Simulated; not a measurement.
# Pb2Re2Cl6, PBE: a self-consistent calculation at fixed positions

Program: an electronic-structure code (development build), plane waves with its own PAW datasets. The cell is a known structure type with other elements put in, at an estimated volume. It was generated, and needn't be a real material.

## Input

Lengths are in Å, energies in eV and positions fractional. Keys for the starting density, mixing and convergence are left out.

```yaml
crystal:
  lattice:
    - [6.733918, 0.0, 0.0]
    - [-3.366959, 5.831751, 0.0]
    - [-3.366959, 1.943917, 6.343635]
  atoms:
    - { symbol: Pb, position: [0.1449, 0.8551, 0.4347] }
    - { symbol: Pb, position: [0.8551, 0.1449, 0.5653] }
    - { symbol: Re, position: [0.3407, 0.6593, 0.0221] }
    - { symbol: Re, position: [0.6593, 0.3407, 0.9779] }
    - { symbol: Cl, position: [0.449, 0.9328, 0.2331] }
    - { symbol: Cl, position: [0.0672, 0.2831, 0.2331] }
    - { symbol: Cl, position: [0.7169, 0.551, 0.2331] }
    - { symbol: Cl, position: [0.551, 0.0672, 0.7669] }
    - { symbol: Cl, position: [0.9328, 0.7169, 0.7669] }
    - { symbol: Cl, position: [0.2831, 0.449, 0.7669] }
kpoints:
  mp_grid: { grid: [3, 3, 3], shift: [0.0, 0.0, 0.5] }
magnetization:
  spin_polarized: false
scf:
  occupations: { method: gaussian, width: 0.2546 }
  lower_state_search: "off"
hamiltonian:
  pseudopotentials: { kind: paw }
  xc: pbe
basis:
  ecutwfc: 420
```

## Result

- Free energy: -52023.7208 eV per cell, -5202.3721 eV per atom (its zero depends on the PAW datasets)
- Energy extrapolated to zero smearing: -52023.6007 eV per cell
- Valence electrons: 100
- k-points at the start of the run: 6
- Spin: not polarised

Electrons near each atom are the smooth valence density's integral over a sphere (radii in Å: Pb 1.40, Re 1.40, Cl 1.28). The spheres may overlap, only waves up to 11 Å⁻¹ are summed, and the values aren't ionic charges.

| Atom | Electrons |
|---|---|
| Pb 1 | 11.90 |
| Pb 2 | 11.90 |
| Re 3 | 13.33 |
| Re 4 | 13.33 |
| Cl 5 | 6.24 |
| Cl 6 | 6.24 |
| Cl 7 | 6.24 |
| Cl 8 | 6.24 |
| Cl 9 | 6.24 |
| Cl 10 | 6.24 |

Long-wave Fourier components of the smooth valence density, as its integral over the cell times exp(-iG·r), in electrons:

| h k l | d, Å | Re | Im |
|---|---|---|---|
| 0 0 1 | 6.344 | 7.89 | 0.00 |
| 0 1 0 | 5.576 | -2.43 | 0.00 |
| 1 0 0 | 5.576 | -2.43 | 0.00 |
| 1 -1 -1 | 5.576 | -2.43 | 0.00 |
| 0 1 1 | 4.972 | -18.2 | 0.00 |
| 1 0 -1 | 4.972 | -18.2 | 0.00 |
| 1 -1 0 | 4.972 | -18.2 | 0.00 |
| 0 1 -1 | 3.687 | -26.5 | 0.00 |
| 1 0 1 | 3.687 | -26.5 | 0.00 |
| 1 -1 -2 | 3.687 | -26.5 | 0.00 |
| 1 1 0 | 3.367 | 23.4 | 0.00 |
| 1 -2 -1 | 3.367 | 23.4 | 0.00 |
| 2 -1 -1 | 3.367 | 23.4 | 0.00 |
| 1 0 -2 | 3.187 | -6.15 | 0.00 |

This state isn't known to be the ground state.
